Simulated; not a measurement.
# Rb2Br6W, B3LYP5: a self-consistent calculation at fixed positions

Program: an electronic-structure code (development build), plane waves with its own PAW datasets. The cell is a crystal's, with a point defect. It was generated, and needn't be a real material.

## Input

Lengths are in Å, energies in eV and positions fractional. Keys for the starting density, mixing and convergence are left out.

```yaml
crystal:
  lattice:
    - [-0.002709, 5.287115, 5.093232]
    - [5.245081, 0.002024, 5.088499]
    - [5.297759, 5.33506, -0.050654]
  atoms:
    - { symbol: Rb, position: [0.250364, 0.250504, 0.255563] }
    - { symbol: Rb, position: [0.744974, 0.755564, 0.75538] }
    - { symbol: Br, position: [0.760522, 0.247297, 0.23772] }
    - { symbol: Br, position: [0.240744, 0.765687, 0.237248] }
    - { symbol: Br, position: [0.233531, 0.762838, 0.758437] }
    - { symbol: Br, position: [0.756779, 0.242725, 0.765506] }
    - { symbol: Br, position: [0.239003, 0.241521, 0.757096] }
    - { symbol: W, position: [0.759388, 0.753543, 0.239339] }
    - { symbol: Br, position: [0.996536, 0.992443, 0.004932] }
kpoints:
  mp_grid: { grid: [2, 2, 2], shift: [0, 0, 0] }
magnetization:
  spin_polarized: false
scf:
  occupations: { method: fermi_dirac, width: 0.0349 }
hamiltonian:
  pseudopotentials: { kind: paw }
  xc: b3lyp5
basis:
  ecutwfc: 420
```

## Result

The hybrid ran on the mesh above. Its free energy and density were then corrected to a 3×3×3 mesh, by adding the change that a BLYP run showed between the two meshes.

- Free energy: -33676.3005 eV per cell, -3741.8112 eV per atom (its zero depends on the PAW datasets)
- Valence electrons: 74
- k-points at the start of the run: 8
- Spin: not polarised

Electrons near each atom are the smooth valence density's integral over a sphere (radii in Å: Rb 1.40, Br 1.40, W 1.40). The spheres may overlap, only waves up to 11 Å⁻¹ are summed, and the values aren't ionic charges.

| Atom | Electrons |
|---|---|
| Rb 1 | 7.45 |
| Rb 2 | 7.45 |
| Br 3 | 6.05 |
| Br 4 | 6.05 |
| Br 5 | 6.06 |
| Br 6 | 6.07 |
| Br 7 | 6.18 |
| W 8 | 12.00 |
| Br 9 | 6.31 |

Long-wave Fourier components of the smooth valence density, as its integral over the cell times exp(-iG·r), in electrons:

| h k l | d, Å | Re | Im |
|---|---|---|---|
| 0 0 1 | 6.098 | 8.22 | -5.90 |
| 1 0 0 | 6.025 | 7.76 | 5.95 |
| 1 1 1 | 6.019 | 7.11 | 5.98 |
| 0 1 0 | 6.018 | 7.55 | 5.90 |
| 1 0 1 | 5.310 | 8.14 | 0.79 |
| 0 1 1 | 5.272 | 8.08 | 1.17 |
| 1 1 0 | 5.116 | -3.52 | 0.47 |
| 1 1 2 | 3.759 | 11.4 | 0.07 |
| 1 -1 0 | 3.724 | 11.4 | -0.66 |
| 0 1 -1 | 3.700 | 1.30 | 0.85 |
| 1 0 -1 | 3.691 | 1.27 | 1.65 |
| 2 1 1 | 3.668 | 1.09 | 0.53 |
| 1 2 1 | 3.652 | 1.10 | -0.42 |
| 1 0 2 | 3.208 | 2.75 | -4.63 |

This state isn't known to be the ground state.
